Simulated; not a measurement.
# Fe4Cr4P4, a composed functional: a self-consistent calculation at fixed positions

Program: an electronic-structure code (development build), plane waves with its own PAW datasets. The cell matches entry 9013159 of the Crystallography Open Database, at 0.980 times its volume per atom.

## Input

Lengths are in Å, energies in eV and positions fractional. Keys for the starting density, mixing and convergence are left out.

```yaml
crystal:
  lattice:
    - [5.794302, 0.0, 0.0]
    - [0.0, 3.545322, 0.0]
    - [0.0, 0.0, 6.613828]
  atoms:
    - { symbol: Fe, position: [0.1448, 0.25, 0.5613] }
    - { symbol: Fe, position: [0.3552, 0.75, 0.0613] }
    - { symbol: Fe, position: [0.6448, 0.25, 0.9387] }
    - { symbol: Fe, position: [0.8552, 0.75, 0.4387] }
    - { symbol: Cr, position: [0.0272, 0.25, 0.1715] }
    - { symbol: Cr, position: [0.4728, 0.75, 0.6715] }
    - { symbol: Cr, position: [0.5272, 0.25, 0.3285] }
    - { symbol: Cr, position: [0.9728, 0.75, 0.8285] }
    - { symbol: P, position: [0.7667, 0.25, 0.6237] }
    - { symbol: P, position: [0.7333, 0.75, 0.1237] }
    - { symbol: P, position: [0.2667, 0.25, 0.8763] }
    - { symbol: P, position: [0.2333, 0.75, 0.3763] }
kpoints:
  mp_grid: { grid: [3, 5, 3], shift: [0.0, 0.0, 0.0] }
magnetization:
  spin_polarized: false
scf:
  occupations: { method: tetrahedron }
  lower_state_search: "off"
hamiltonian:
  pseudopotentials: { kind: paw }
  xc: { exchange: slater, correlation: lyp }
basis:
  ecutwfc: 420
```

## Result

- Free energy: -33618.9638 eV per cell, -2801.5803 eV per atom (its zero depends on the PAW datasets)
- Valence electrons: 140
- k-points at the start of the run: 12
- Spin: not polarised

Electrons near each atom are the smooth valence density's integral over a sphere (radii in Å: Fe 1.40, Cr 1.40, P 1.39). The spheres may overlap, only waves up to 11 Å⁻¹ are summed, and the values aren't ionic charges.

| Atom | Electrons |
|---|---|
| Fe 1 | 16.70 |
| Fe 2 | 16.70 |
| Fe 3 | 16.70 |
| Fe 4 | 16.70 |
| Cr 5 | 13.69 |
| Cr 6 | 13.69 |
| Cr 7 | 13.69 |
| Cr 8 | 13.69 |
| P 9 | 5.52 |
| P 10 | 5.52 |
| P 11 | 5.52 |
| P 12 | 5.52 |

Long-wave Fourier components of the smooth valence density, as its integral over the cell times exp(-iG·r), in electrons:

| h k l | d, Å | Re | Im |
|---|---|---|---|
| 1 0 1 | 4.358 | -10.4 | 0.00 |
| 1 0 -1 | 4.358 | -10.4 | 0.00 |
| 0 0 2 | 3.307 | 13.0 | 0.00 |
| 0 1 1 | 3.125 | -10.8 | 0.00 |
| 0 1 -1 | 3.125 | 10.8 | 0.00 |
| 2 0 0 | 2.897 | 17.0 | 0.00 |
| 1 0 2 | 2.872 | -23.5 | 0.00 |
| 1 0 -2 | 2.872 | 23.5 | 0.00 |
| 1 1 1 | 2.750 | 24.9 | 0.00 |
| 1 1 -1 | 2.750 | 24.9 | 0.00 |
| 1 -1 1 | 2.750 | -24.9 | 0.00 |
| 1 -1 -1 | 2.750 | -24.9 | 0.00 |
| 2 0 1 | 2.654 | 4.61 | 0.00 |
| 2 0 -1 | 2.654 | -4.61 | 0.00 |

This state isn't known to be the ground state.
